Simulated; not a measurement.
# Nd2Pd2P2, PBE +U: a self-consistent calculation at fixed positions

Program: an electronic-structure code (development build), plane waves with its own PAW datasets. The cell matches entry 8103183 of the Crystallography Open Database, at 1.016 times its volume per atom.

## Input

Lengths are in Å, energies in eV and positions fractional. Keys for the starting density, mixing and convergence are left out.

```yaml
crystal:
  lattice:
    - [4.22896762, 0.0, 0.0]
    - [-2.11448381, 3.66239052, 0.0]
    - [0.0, 0.0, 7.69479058]
  atoms:
    - { symbol: Nd, position: [0.0, 0.0, 0.5], spin: 3.0 }
    - { symbol: Nd, position: [0.0, 0.0, 0.0], spin: 3.0 }
    - { symbol: Pd, position: [0.6667, 0.3333, 0.75], spin: 1.0 }
    - { symbol: Pd, position: [0.3334, 0.6667, 0.25], spin: 1.0 }
    - { symbol: P, position: [0.3333, 0.6667, 0.75], spin: 0.0 }
    - { symbol: P, position: [0.6666, 0.3333, 0.25], spin: 0.0 }
kpoints:
  mp_grid: { grid: [5, 5, 3], shift: [0.0, 0.0, 0.0] }
magnetization:
  spin_polarized: true
scf:
  occupations: { method: fermi_dirac, width: 0.03 }
hamiltonian:
  pseudopotentials: { kind: paw }
  xc: pbe
  hubbard:
    projectors: all-electron-ortho-atomic
    sites: [{ species: Nd, l: f, u_eff: 5.9 }]
basis:
  ecutwfc: 420
```

## Result

- Free energy: -30125.1145 eV per cell, -5020.8524 eV per atom (its zero depends on the PAW datasets)
- Energy extrapolated to zero smearing: -30125.1120 eV per cell
- Valence electrons: 74
- k-points at the start of the run: 18
- Spin: collinear
- Total spin moment of the cell: about 6.2 μB

Electrons near each atom are the smooth valence density's integral over a sphere (radii in Å: Nd 1.40, Pd 1.40, P 1.39). The spheres may overlap, only waves up to 11 Å⁻¹ are summed, and the values aren't ionic charges. The spin moments are the program's own, from other spheres that don't overlap.

| Atom | Electrons | Spin moment, μB |
|---|---|---|
| Nd 1 | 11.46 | 3.04 |
| Nd 2 | 11.46 | 3.04 |
| Pd 3 | 17.54 | -0.03 |
| Pd 4 | 17.54 | -0.03 |
| P 5 | 4.76 | -0.03 |
| P 6 | 4.76 | -0.03 |

Long-wave Fourier components of the smooth valence density, as its integral over the cell times exp(-iG·r), in electrons:

| h k l | d, Å | Re | Im |
|---|---|---|---|
| 0 0 2 | 3.847 | -15.9 | 0.00 |
| 1 0 0 | 3.662 | 0.19 | 0.00 |
| 1 -1 0 | 3.662 | 0.19 | 0.00 |
| 0 1 0 | 3.662 | 0.20 | 0.00 |
| 1 0 1 | 3.307 | -17.9 | 0.01 |
| 1 0 -1 | 3.307 | 17.9 | -0.01 |
| 1 -1 1 | 3.307 | 17.9 | -0.01 |
| 1 -1 -1 | 3.307 | -17.9 | 0.01 |
| 0 1 1 | 3.307 | 17.9 | 0.00 |
| 0 1 -1 | 3.307 | -17.9 | 0.00 |
| 1 0 2 | 2.653 | 22.7 | 0.00 |
| 1 0 -2 | 2.653 | 22.7 | 0.00 |
| 1 -1 2 | 2.653 | 22.7 | 0.00 |
| 1 -1 -2 | 2.653 | 22.7 | 0.00 |

This state isn't known to be the ground state. An open f shell has many self-consistent states, and a run often ends in a higher one.
